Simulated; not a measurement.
# Sc3CoC4, RPBE: a self-consistent calculation at fixed positions

Program: an electronic-structure code (development build), plane waves with its own PAW datasets. The cell is strained, with displaced atoms. It was generated, and needn't be a real material.

## Input

Lengths are in Å, energies in eV and positions fractional. Keys for the starting density, mixing and convergence are left out.

```yaml
crystal:
  lattice:
    - [0.028884, 4.52891, 0.034813]
    - [3.497088, 0.022361, 0.037335]
    - [1.696868, 2.22791, -6.101548]
  atoms:
    - { symbol: Sc, position: [0.965812, 0.491971, 0.00776] }
    - { symbol: Sc, position: [0.699364, 0.6456, 0.633233] }
    - { symbol: Sc, position: [0.299043, 0.378387, 0.372969] }
    - { symbol: Co, position: [0.49989, 0.994672, 0.006773] }
    - { symbol: C, position: [0.020845, 0.844423, 0.251573] }
    - { symbol: C, position: [0.721928, 0.909658, 0.215264] }
    - { symbol: C, position: [0.014348, 0.147084, 0.721112] }
    - { symbol: C, position: [0.309385, 0.133123, 0.730231] }
kpoints:
  mp_grid: { grid: [4, 5, 3], shift: [0.5, 0.0, 0.5] }
magnetization:
  spin_polarized: false
scf:
  occupations: { method: fermi_dirac }
  lower_state_search: "off"
hamiltonian:
  pseudopotentials: { kind: paw }
  xc: rpbe
basis:
  ecutwfc: 420
```

## Result

- Free energy: -12562.5612 eV per cell, -1570.3202 eV per atom (its zero depends on the PAW datasets)
- Energy extrapolated to zero smearing: -12562.4880 eV per cell
- Valence electrons: 66
- k-points at the start of the run: 30
- Spin: not polarised

Electrons near each atom are the smooth valence density's integral over a sphere (radii in Å: Sc 1.40, Co 1.39, C 1.06). The spheres may overlap, only waves up to 11 Å⁻¹ are summed, and the values aren't ionic charges.

| Atom | Electrons |
|---|---|
| Sc 1 | 9.86 |
| Sc 2 | 9.68 |
| Sc 3 | 9.83 |
| Co 4 | 16.92 |
| C 5 | 4.04 |
| C 6 | 4.13 |
| C 7 | 4.20 |
| C 8 | 4.17 |

Long-wave Fourier components of the smooth valence density, as its integral over the cell times exp(-iG·r), in electrons:

| h k l | d, Å | Re | Im |
|---|---|---|---|
| 0 0 1 | 6.136 | 11.9 | -0.91 |
| 1 0 0 | 4.269 | -7.18 | 1.20 |
| 1 0 1 | 4.227 | -9.35 | 2.51 |
| 0 1 0 | 3.381 | 4.04 | 0.30 |
| 0 1 1 | 3.344 | 12.7 | 0.62 |
| 0 0 2 | 3.068 | 9.15 | -4.15 |
| 1 0 -1 | 3.059 | 0.29 | 2.78 |
| 1 0 2 | 3.013 | 3.13 | 1.54 |
| 1 1 1 | 2.784 | -0.76 | -2.34 |
| 1 -1 0 | 2.751 | -2.97 | 0.07 |
| 0 1 -1 | 2.686 | 11.3 | 0.69 |
| 0 1 2 | 2.630 | 9.04 | -2.55 |
| 1 1 0 | 2.561 | -23.1 | -0.85 |
| 1 -1 1 | 2.517 | -20.1 | 1.02 |

This state isn't known to be the ground state.
